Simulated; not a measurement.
# NiN2C2S2, PBEsol +U: a self-consistent calculation at fixed positions

Program: an electronic-structure code (development build), plane waves with its own PAW datasets. The cell is a known structure type with other elements put in, at an estimated volume. It was generated, and needn't be a real material.

## Input

Lengths are in Å, energies in eV and positions fractional. Keys for the starting density, mixing and convergence are left out.

```yaml
crystal:
  lattice:
    - [0.0, 3.694359, 0.0]
    - [5.285412, -1.84718, 0.0]
    - [1.73098, 0.0, -5.866191]
  atoms:
    - { symbol: Ni, position: [0.0, 0.0, 0.0] }
    - { symbol: "N", position: [0.86201, 0.72402, 0.82944] }
    - { symbol: "N", position: [0.13799, 0.27598, 0.17056] }
    - { symbol: C, position: [0.7618, 0.5236, 0.7829] }
    - { symbol: C, position: [0.2382, 0.4764, 0.2171] }
    - { symbol: S, position: [0.6218, 0.2436, 0.739] }
    - { symbol: S, position: [0.3782, 0.7564, 0.261] }
kpoints:
  mp_grid: { grid: [5, 4, 3], shift: [0.5, 0.0, 0.5] }
magnetization:
  spin_polarized: true
scf:
  occupations: { method: fermi_dirac }
hamiltonian:
  pseudopotentials: { kind: paw }
  xc: pbesol
  hubbard:
    projectors: all-electron-ortho-atomic
    sites: [{ species: Ni, l: d, u_eff: 3.91 }]
    double_counting: amf
basis:
  ecutwfc: 420
```

## Result

- Free energy: -8824.1011 eV per cell, -1260.5859 eV per atom (its zero depends on the PAW datasets)
- Energy extrapolated to zero smearing: -8824.1009 eV per cell
- Valence electrons: 48
- k-points at the start of the run: 31
- Spin: collinear
- Total spin moment of the cell: about 2.0 μB

Electrons near each atom are the smooth valence density's integral over a sphere (radii in Å: Ni 1.38, N 1.02, C 1.06, S 1.32). The spheres may overlap, only waves up to 11 Å⁻¹ are summed, and the values aren't ionic charges. The spin moments are the program's own, from other spheres that don't overlap.

| Atom | Electrons | Spin moment, μB |
|---|---|---|
| Ni 1 | 17.41 | 1.51 |
| N 2 | 5.32 | 0.04 |
| N 3 | 5.32 | 0.04 |
| C 4 | 4.94 | 0.00 |
| C 5 | 4.94 | 0.00 |
| S 6 | 5.79 | 0.04 |
| S 7 | 5.79 | 0.04 |

Eigenvalues of the Hubbard occupation matrices (spin up; spin down):

- Ni 1 3d: 0.98 0.99 0.99 0.99 0.99; 0.21 0.25 0.98 0.98 0.99

Long-wave Fourier components of the smooth valence density, as its integral over the cell times exp(-iG·r), in electrons:

| h k l | d, Å | Re | Im |
|---|---|---|---|
| 0 0 1 | 5.866 | 21.4 | 0.00 |
| 0 1 0 | 5.069 | 8.59 | 0.00 |
| 0 1 1 | 4.520 | 13.7 | 0.00 |
| 1 0 0 | 3.471 | 14.9 | 0.00 |
| 1 -1 0 | 3.471 | 14.9 | 0.00 |
| 0 1 -1 | 3.390 | 13.4 | 0.00 |
| 1 0 1 | 3.123 | 3.20 | 0.00 |
| 1 -1 -1 | 3.123 | 3.20 | 0.00 |
| 0 0 2 | 2.933 | 0.97 | 0.00 |
| 0 1 2 | 2.922 | 11.2 | 0.00 |
| 1 0 -1 | 2.868 | 27.1 | 0.00 |
| 1 -1 1 | 2.868 | 27.1 | 0.00 |
| 0 2 1 | 2.611 | 14.0 | 0.00 |
| 0 2 0 | 2.535 | 6.42 | 0.00 |

This state isn't known to be the ground state.
